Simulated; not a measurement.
# Mg4Ni4Sn4, PBE with spin-orbit coupling: a self-consistent calculation at fixed positions

Program: an electronic-structure code (development build), plane waves with its own PAW datasets. The cell is a known structure type with other elements put in, then strained and with its atoms displaced. It was generated, and needn't be a real material.

## Input

Lengths are in Å, energies in eV and positions fractional. Keys for the starting density, mixing and convergence are left out.

```yaml
crystal:
  lattice:
    - [6.905278, 0.009875, -0.085095]
    - [0.00621, 4.413558, 0.02033]
    - [-0.091252, 0.034665, 7.329327]
  atoms:
    - { symbol: Mg, position: [0.97307, 0.251304, 0.667008] }
    - { symbol: Mg, position: [0.506908, 0.764499, 0.14792] }
    - { symbol: Mg, position: [0.562668, 0.22422, 0.86228] }
    - { symbol: Mg, position: [0.985666, 0.712347, 0.353757] }
    - { symbol: Ni, position: [0.329705, 0.180008, 0.448018] }
    - { symbol: Ni, position: [0.164078, 0.758618, 0.955269] }
    - { symbol: Ni, position: [0.797096, 0.221541, 0.069142] }
    - { symbol: Ni, position: [0.63102, 0.764064, 0.537471] }
    - { symbol: Sn, position: [0.223179, 0.213781, 0.144349] }
    - { symbol: Sn, position: [0.255051, 0.772502, 0.630585] }
    - { symbol: Sn, position: [0.686983, 0.263463, 0.396892] }
    - { symbol: Sn, position: [0.791175, 0.732251, 0.842754] }
kpoints:
  mp_grid: { grid: [3, 4, 3], shift: [0.5, 0.5, 0.0] }
magnetization:
  noncollinear: true
  spin_orbit: true
scf:
  occupations: { method: fermi_dirac }
hamiltonian:
  pseudopotentials: { kind: paw_fr }
  xc: pbe
basis:
  ecutwfc: 420
```

## Result

- Free energy: -55160.8487 eV per cell, -4596.7374 eV per atom (its zero depends on the PAW datasets)
- Energy extrapolated to zero smearing: -55160.7475 eV per cell
- Valence electrons: 168
- k-points at the start of the run: 18
- Spin: spinor wavefunctions, with every site's spin moment under 0.01 μB

Electrons near each atom are the smooth valence density's integral over a sphere (radii in Å: Mg 1.40, Ni 1.38, Sn 1.40). The spheres may overlap, only waves up to 11 Å⁻¹ are summed, and the values aren't ionic charges.

| Atom | Electrons |
|---|---|
| Mg 1 | 8.99 |
| Mg 2 | 8.96 |
| Mg 3 | 9.20 |
| Mg 4 | 8.89 |
| Ni 5 | 17.84 |
| Ni 6 | 17.59 |
| Ni 7 | 17.59 |
| Ni 8 | 17.74 |
| Sn 9 | 12.44 |
| Sn 10 | 12.49 |
| Sn 11 | 12.57 |
| Sn 12 | 12.49 |

Long-wave Fourier components of the smooth valence density, as its integral over the cell times exp(-iG·r), in electrons:

| h k l | d, Å | Re | Im |
|---|---|---|---|
| 0 0 1 | 7.327 | -3.48 | -1.46 |
| 1 0 0 | 6.904 | -5.42 | 4.31 |
| 1 0 -1 | 5.088 | 20.4 | -2.60 |
| 1 0 1 | 4.964 | 14.1 | 7.24 |
| 0 1 0 | 4.413 | 13.7 | 1.66 |
| 0 1 1 | 3.796 | -23.2 | -3.13 |
| 0 1 -1 | 3.765 | 20.5 | 0.89 |
| 1 1 0 | 3.724 | 1.08 | -4.49 |
| 1 -1 0 | 3.713 | -13.4 | -10.9 |
| 0 0 2 | 3.664 | 33.8 | -0.91 |
| 2 0 0 | 3.452 | -32.9 | -13.6 |
| 1 -1 -1 | 3.341 | -17.2 | 5.00 |
| 1 1 -1 | 3.327 | 29.1 | 4.88 |
| 1 1 1 | 3.312 | 27.6 | 14.6 |

This state isn't known to be the ground state.
